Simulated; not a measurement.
# Ba2P2Ag2, PBEsol: a self-consistent calculation at fixed positions

Program: an electronic-structure code (development build), plane waves with its own PAW datasets. The cell is strained, with displaced atoms. It was generated, and needn't be a real material.

## Input

Lengths are in Å, energies in eV and positions fractional. Keys for the starting density, mixing and convergence are left out.

```yaml
crystal:
  lattice:
    - [2.228348, 3.88322, -0.003729]
    - [-2.257629, 3.900125, 0.010823]
    - [-0.028573, 0.008041, 8.848849]
  atoms:
    - { symbol: Ba, position: [0.970584, 0.012252, 0.989951] }
    - { symbol: Ba, position: [0.992433, 0.019064, 0.499891] }
    - { symbol: P, position: [0.352212, 0.315521, 0.258246] }
    - { symbol: P, position: [0.682915, 0.638782, 0.744087] }
    - { symbol: Ag, position: [0.35238, 0.33259, 0.748607] }
    - { symbol: Ag, position: [0.654095, 0.696161, 0.251274] }
kpoints:
  mp_grid: { grid: [5, 5, 2], shift: [0.5, 0.0, 0.5] }
magnetization:
  spin_polarized: false
scf:
  occupations: { method: fermi_dirac }
  lower_state_search: "off"
hamiltonian:
  pseudopotentials: { kind: paw }
  xc: pbesol
basis:
  ecutwfc: 420
```

## Result

- Free energy: -28254.2890 eV per cell, -4709.0482 eV per atom (its zero depends on the PAW datasets)
- Energy extrapolated to zero smearing: -28254.2861 eV per cell
- Valence electrons: 68
- k-points at the start of the run: 25
- Spin: not polarised

Electrons near each atom are the smooth valence density's integral over a sphere (radii in Å: Ba 1.40, P 1.39, Ag 1.40). The spheres may overlap, only waves up to 11 Å⁻¹ are summed, and the values aren't ionic charges.

| Atom | Electrons |
|---|---|
| Ba 1 | 7.37 |
| Ba 2 | 7.39 |
| P 3 | 4.45 |
| P 4 | 4.47 |
| Ag 5 | 18.16 |
| Ag 6 | 18.16 |

Long-wave Fourier components of the smooth valence density, as the integral over the cell of the density times exp(-iG·r), in electrons:

| h k l | d, Å | Re | Im |
|---|---|---|---|
| 0 0 1 | 8.849 | -0.74 | 0.52 |
| 0 0 2 | 4.424 | -26.0 | 0.82 |
| 0 1 0 | 3.899 | -5.09 | -0.33 |
| 1 1 0 | 3.892 | -7.10 | 1.70 |
| 1 0 0 | 3.874 | -10.0 | 1.85 |
| 0 1 1 | 3.577 | 21.5 | -2.40 |
| 1 1 1 | 3.565 | -19.7 | 3.89 |
| 1 1 -1 | 3.560 | 20.0 | -2.37 |
| 0 1 -1 | 3.560 | -21.1 | 2.89 |
| 1 0 -1 | 3.555 | -18.3 | 0.36 |
| 1 0 1 | 3.543 | 18.6 | 0.91 |
| 0 0 3 | 2.950 | 0.96 | 0.60 |
| 0 1 2 | 2.935 | 18.4 | -0.85 |
| 1 1 2 | 2.925 | 20.3 | -0.85 |

This state isn't known to be the ground state.
